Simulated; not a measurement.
# O12Ge4Cu4, PBE: a self-consistent calculation at fixed positions

Program: an electronic-structure code (development build), plane waves with its own PAW datasets. The cell is a slab in vacuum. It was generated, and needn't be a real material.

## Input

Lengths are in Å, energies in eV and positions fractional. Keys for the starting density, mixing and convergence are left out.

```yaml
crystal:
  lattice:
    - [2.903604, 0.0, 0.0]
    - [0.188183, -8.588108, 0.0]
    - [0.0, 0.0, 23.360016]
  atoms:
    - { symbol: O, position: [0.983572, 0.254686, 0.054731] }
    - { symbol: O, position: [0.002757, 0.253217, 0.262833] }
    - { symbol: O, position: [0.005388, 0.75194, 0.107709] }
    - { symbol: O, position: [0.989229, 0.754513, 0.315213] }
    - { symbol: O, position: [0.49833, 0.084791, 0.137425] }
    - { symbol: O, position: [0.494494, 0.088168, 0.346512] }
    - { symbol: O, position: [0.497289, 0.915003, 0.023594] }
    - { symbol: O, position: [0.489047, 0.91811, 0.231588] }
    - { symbol: O, position: [0.499406, 0.417814, 0.141341] }
    - { symbol: O, position: [0.50532, 0.417141, 0.347588] }
    - { symbol: O, position: [0.499376, 0.587065, 0.021906] }
    - { symbol: O, position: [0.501021, 0.590467, 0.231934] }
    - { symbol: Ge, position: [0.509003, 0.250622, 0.095359] }
    - { symbol: Ge, position: [0.49218, 0.252638, 0.304852] }
    - { symbol: Ge, position: [0.504709, 0.750232, 0.065569] }
    - { symbol: Ge, position: [0.487454, 0.754101, 0.275098] }
    - { symbol: Cu, position: [0.993319, 0.001205, 0.184832], spin: 1.0 }
    - { symbol: Cu, position: [0.994253, 0.004073, 0.393626], spin: -1.0 }
    - { symbol: Cu, position: [0.994138, 0.500359, 0.183925], spin: 1.0 }
    - { symbol: Cu, position: [0.993965, 0.503833, 0.392431], spin: 1.0 }
kpoints:
  mp_grid: { grid: [6, 2, 1], shift: [0.5, 0.5, 0.0] }
magnetization:
  spin_polarized: true
scf:
  occupations: { method: fermi_dirac, width: 0.0705 }
hamiltonian:
  pseudopotentials: { kind: paw }
  xc: pbe
basis:
  ecutwfc: 420
```

## Result

- Free energy: -50475.4489 eV per cell, -2523.7724 eV per atom (its zero depends on the PAW datasets)
- Energy extrapolated to zero smearing: -50475.3930 eV per cell
- Valence electrons: 204
- k-points at the start of the run: 6
- Spin: collinear

Electrons near each atom are the smooth valence density's integral over a sphere (radii in Å: O 0.95, Ge 1.40, Cu 1.40). The spheres may overlap, only waves up to 11 Å⁻¹ are summed, and the values aren't ionic charges. The spin moments are the program's own, from other spheres that don't overlap.

| Atom | Electrons | Spin moment, μB |
|---|---|---|
| O 1 | 5.82 | 0.04 |
| O 2 | 5.81 | 0.00 |
| O 3 | 5.82 | 0.02 |
| O 4 | 5.85 | 0.02 |
| O 5 | 5.77 | 0.15 |
| O 6 | 5.78 | -0.03 |
| O 7 | 5.47 | 0.66 |
| O 8 | 5.77 | 0.11 |
| O 9 | 5.75 | 0.13 |
| O 10 | 5.77 | 0.05 |
| O 11 | 5.46 | 0.66 |
| O 12 | 5.76 | 0.09 |
| Ge 13 | 15.07 | 0.00 |
| Ge 14 | 15.19 | 0.00 |
| Ge 15 | 15.19 | -0.01 |
| Ge 16 | 15.29 | 0.01 |
| Cu 17 | 18.89 | 0.60 |
| Cu 18 | 18.40 | -0.09 |
| Cu 19 | 18.98 | 0.55 |
| Cu 20 | 18.45 | 0.13 |

Long-wave Fourier components of the smooth valence density, as the integral over the cell of the density times exp(-iG·r), in electrons:

| h k l | d, Å | Re | Im |
|---|---|---|---|
| 0 0 1 | 23.360 | 24.4 | -148 |
| 0 0 2 | 11.680 | -36.4 | -11.4 |
| 0 1 0 | 8.588 | 0.10 | 0.06 |
| 0 1 1 | 8.061 | -3.08 | 6.91 |
| 0 1 -1 | 8.061 | 2.81 | 7.13 |
| 0 0 3 | 7.787 | 14.9 | -32.4 |
| 0 1 2 | 6.919 | 3.13 | 3.18 |
| 0 1 -2 | 6.919 | -3.28 | 3.32 |
| 0 0 4 | 5.840 | -30.5 | -9.14 |
| 0 1 3 | 5.769 | -8.69 | 3.15 |
| 0 1 -3 | 5.769 | 8.23 | 2.87 |
| 0 1 4 | 4.829 | -0.50 | 22.2 |
| 0 1 -4 | 4.829 | 1.88 | 22.3 |
| 0 0 5 | 4.672 | 22.4 | 3.43 |

This state isn't known to be the ground state.
